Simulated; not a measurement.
# Ba6Zn2B4, RPBE: a self-consistent calculation at fixed positions

Program: an electronic-structure code (development build), plane waves with its own PAW datasets. The cell is a known structure type with other elements put in, then strained and with its atoms displaced. It was generated, and needn't be a real material.

## Input

Lengths are in Å, energies in eV and positions fractional. Keys for the starting density, mixing and convergence are left out.

```yaml
crystal:
  lattice:
    - [0.012382, 3.870979, -0.006549]
    - [6.394915, -1.915132, -0.035314]
    - [2.252895, 0.025699, -11.117885]
  atoms:
    - { symbol: Ba, position: [0.283297, 0.477082, 0.764617] }
    - { symbol: Ba, position: [0.765066, 0.524694, 0.282164] }
    - { symbol: Ba, position: [0.619029, 0.042923, 0.701873] }
    - { symbol: Ba, position: [0.489262, 0.003913, 0.299501] }
    - { symbol: Ba, position: [0.693589, 0.284938, 0.996774] }
    - { symbol: Ba, position: [0.362939, 0.723672, 0.005969] }
    - { symbol: Zn, position: [0.191063, 0.288649, 0.495347] }
    - { symbol: Zn, position: [0.903174, 0.698772, 0.52306] }
    - { symbol: B, position: [0.169324, 0.30928, 0.178734] }
    - { symbol: B, position: [0.923754, 0.736454, 0.816188] }
    - { symbol: B, position: [0.068391, 0.032563, 0.879607] }
    - { symbol: B, position: [0.998134, 0.95956, 0.130403] }
kpoints:
  mp_grid: { grid: [5, 3, 2], shift: [0.5, 0.5, 0.0] }
magnetization:
  spin_polarized: false
scf:
  occupations: { method: gaussian, width: 0.0682 }
  lower_state_search: "off"
hamiltonian:
  pseudopotentials: { kind: paw }
  xc: rpbe
basis:
  ecutwfc: 420
```

## Result

- Free energy: -43022.2406 eV per cell, -3585.1867 eV per atom (its zero depends on the PAW datasets)
- Energy extrapolated to zero smearing: -43022.2318 eV per cell
- Valence electrons: 96
- k-points at the start of the run: 16
- Spin: not polarised

Electrons near each atom are the smooth valence density's integral over a sphere (radii in Å: Ba 1.40, Zn 1.40, B 1.15). The spheres may overlap, only waves up to 11 Å⁻¹ are summed, and the values aren't ionic charges.

| Atom | Electrons |
|---|---|
| Ba 1 | 7.59 |
| Ba 2 | 7.57 |
| Ba 3 | 7.55 |
| Ba 4 | 7.53 |
| Ba 5 | 7.59 |
| Ba 6 | 7.58 |
| Zn 7 | 11.05 |
| Zn 8 | 10.99 |
| B 9 | 2.52 |
| B 10 | 2.58 |
| B 11 | 2.50 |
| B 12 | 2.43 |

Long-wave Fourier components of the smooth valence density, as its integral over the cell times exp(-iG·r), in electrons:

| h k l | d, Å | Re | Im |
|---|---|---|---|
| 0 0 1 | 11.104 | -4.90 | 1.26 |
| 0 1 0 | 6.266 | -5.15 | -2.02 |
| 0 1 1 | 6.008 | 1.36 | 0.57 |
| 0 0 2 | 5.552 | 6.71 | 1.40 |
| 0 1 -1 | 5.034 | 4.32 | 0.94 |
| 0 1 2 | 4.655 | -4.85 | -1.31 |
| 0 1 -2 | 3.789 | -6.01 | 1.87 |
| 1 0 0 | 3.704 | 3.69 | -1.05 |
| 0 0 3 | 3.701 | -5.88 | 2.19 |
| 1 -1 0 | 3.693 | 1.77 | -2.23 |
| 1 0 1 | 3.583 | -7.05 | 2.48 |
| 1 -1 -1 | 3.566 | -4.30 | 3.18 |
| 0 1 3 | 3.517 | 3.30 | 0.09 |
| 1 0 -1 | 3.449 | -12.1 | -0.12 |

This state isn't known to be the ground state.
